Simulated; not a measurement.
# K2F5RhNa, r2SCAN: a self-consistent calculation at fixed positions

Program: an electronic-structure code (development build), plane waves with its own PAW datasets. The cell is a crystal's, with a point defect. It was generated, and needn't be a real material.

## Input

Lengths are in Å, energies in eV and positions fractional. Keys for the starting density, mixing and convergence are left out.

```yaml
crystal:
  lattice:
    - [-0.065535, 4.145181, 4.13728]
    - [4.09887, -0.032615, 4.104359]
    - [4.049925, 4.063315, 0.01633]
  atoms:
    - { symbol: K, position: [0.240601, 0.270279, 0.252171] }
    - { symbol: K, position: [0.750795, 0.74945, 0.746364] }
    - { symbol: F, position: [0.75864, 0.251127, 0.227838] }
    - { symbol: F, position: [0.230649, 0.768642, 0.231029] }
    - { symbol: F, position: [0.753545, 0.249503, 0.76033] }
    - { symbol: F, position: [0.227964, 0.242912, 0.769577] }
    - { symbol: F, position: [0.750378, 0.745652, 0.255446] }
    - { symbol: Rh, position: [0.003983, 0.998611, 0.993678] }
    - { symbol: Na, position: [0.503118, 0.493651, 0.510018] }
kpoints:
  mp_grid: { grid: [4, 4, 4], shift: [0.5, 0.0, 0.0] }
magnetization:
  spin_polarized: false
scf:
  occupations: { method: fermi_dirac, width: 0.0287 }
  lower_state_search: "off"
hamiltonian:
  pseudopotentials: { kind: paw }
  xc: r2scan
basis:
  ecutwfc: 500
```

## Result

- Free energy: -15044.1283 eV per cell, -1671.5698 eV per atom (its zero depends on the PAW datasets)
- Energy extrapolated to zero smearing: -15044.1151 eV per cell
- Valence electrons: 79
- k-points at the start of the run: 32
- Spin: not polarised

Electrons near each atom are the smooth valence density's integral over a sphere (radii in Å: K 1.40, F 0.96, Rh 1.40, Na 1.40). The spheres may overlap, only waves up to 11 Å⁻¹ are summed, and the values aren't ionic charges.

| Atom | Electrons |
|---|---|
| K 1 | 7.82 |
| K 2 | 7.82 |
| F 3 | 6.75 |
| F 4 | 6.77 |
| F 5 | 6.76 |
| F 6 | 6.77 |
| F 7 | 6.73 |
| Rh 8 | 16.61 |
| Na 9 | 8.71 |

Long-wave Fourier components of the smooth valence density, as its integral over the cell times exp(-iG·r), in electrons:

| h k l | d, Å | Re | Im |
|---|---|---|---|
| 1 0 0 | 4.819 | 8.73 | 6.50 |
| 0 1 0 | 4.768 | 6.02 | -6.66 |
| 1 1 1 | 4.718 | 9.01 | -5.75 |
| 0 0 1 | 4.693 | 8.41 | -5.42 |
| 1 0 1 | 4.119 | 14.1 | -1.36 |
| 1 1 0 | 4.112 | 14.0 | -1.39 |
| 0 1 1 | 4.106 | 26.5 | -0.39 |
| 1 -1 0 | 2.949 | 21.6 | -0.54 |
| 2 1 1 | 2.928 | 10.8 | -2.08 |
| 1 0 -1 | 2.911 | 21.5 | -0.57 |
| 1 2 1 | 2.900 | 21.1 | -1.91 |
| 0 1 -1 | 2.893 | 10.5 | -1.43 |
| 1 1 2 | 2.868 | 21.2 | -2.43 |
| 2 0 1 | 2.511 | 1.11 | 5.18 |

This state isn't known to be the ground state.
